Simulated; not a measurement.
# As2O8Pr2, r2SCAN: a self-consistent calculation at fixed positions

Program: an electronic-structure code (development build), plane waves with its own PAW datasets. The cell is a known structure type with other elements put in, at an estimated volume. It was generated, and needn't be a real material.

## Input

Lengths are in Å, energies in eV and positions fractional. Keys for the starting density, mixing and convergence are left out.

```yaml
crystal:
  lattice:
    - [-3.642417, 3.642417, 3.246837]
    - [3.642417, -3.642417, 3.246837]
    - [3.642417, 3.642417, -3.246837]
  atoms:
    - { symbol: As, position: [0.5, 0.5, 0.0] }
    - { symbol: As, position: [0.25, 0.75, 0.5] }
    - { symbol: O, position: [0.511, 0.33, 0.181] }
    - { symbol: O, position: [0.08, 0.399, 0.319] }
    - { symbol: O, position: [0.149, 0.33, 0.819] }
    - { symbol: O, position: [0.08, 0.761, 0.681] }
    - { symbol: O, position: [0.239, 0.92, 0.319] }
    - { symbol: O, position: [0.67, 0.489, 0.819] }
    - { symbol: O, position: [0.601, 0.92, 0.681] }
    - { symbol: O, position: [0.67, 0.851, 0.181] }
    - { symbol: Pr, position: [0.0, 0.0, 0.0] }
    - { symbol: Pr, position: [0.75, 0.25, 0.5] }
kpoints:
  mp_grid: { grid: [4, 4, 4], shift: [0.0, 0.0, 0.0] }
magnetization:
  spin_polarized: false
scf:
  occupations: { method: fermi_dirac }
  lower_state_search: standard
hamiltonian:
  pseudopotentials: { kind: paw }
  xc: r2scan
basis:
  ecutwfc: 500
```

## Result

- Free energy: -28181.7904 eV per cell, -2348.4825 eV per atom (its zero depends on the PAW datasets)
- Energy extrapolated to zero smearing: -28181.4278 eV per cell
- Valence electrons: 104
- k-points at the start of the run: 36 (the crystal's symmetry wasn't imposed)
- Spin: not polarised

Electrons near each atom are the smooth valence density's integral over a sphere (radii in Å: As 1.40, O 0.95, Pr 1.40). The spheres may overlap, only waves up to 11 Å⁻¹ are summed, and the values aren't ionic charges.

| Atom | Electrons |
|---|---|
| As 1 | 16.38 |
| As 2 | 16.38 |
| O 3 | 5.80 |
| O 4 | 5.80 |
| O 5 | 5.80 |
| O 6 | 5.80 |
| O 7 | 5.80 |
| O 8 | 5.80 |
| O 9 | 5.80 |
| O 10 | 5.80 |
| Pr 11 | 10.35 |
| Pr 12 | 10.35 |

Long-wave Fourier components of the smooth valence density, as its integral over the cell times exp(-iG·r), in electrons:

| h k l | d, Å | Re | Im |
|---|---|---|---|
| 0 1 0 | 4.847 | -5.24 | 5.24 |
| 0 1 -1 | 4.847 | -5.23 | -5.23 |
| 1 0 0 | 4.847 | -5.24 | -5.24 |
| 1 0 -1 | 4.847 | -5.24 | 5.24 |
| 1 -1 1 | 3.642 | 42.7 | 0.00 |
| 1 -1 -1 | 3.642 | 42.7 | 0.00 |
| 0 1 1 | 2.912 | -11.5 | -11.5 |
| 0 1 -2 | 2.912 | -11.5 | 11.5 |
| 1 0 1 | 2.912 | -11.5 | 11.5 |
| 1 0 -2 | 2.912 | -11.5 | -11.5 |
| 1 -2 0 | 2.912 | -11.5 | 11.5 |
| 1 -2 1 | 2.912 | -11.5 | -11.5 |
| 2 -1 0 | 2.912 | -11.5 | 11.5 |
| 2 -1 -1 | 2.912 | -11.5 | -11.5 |

This state isn't known to be the ground state.
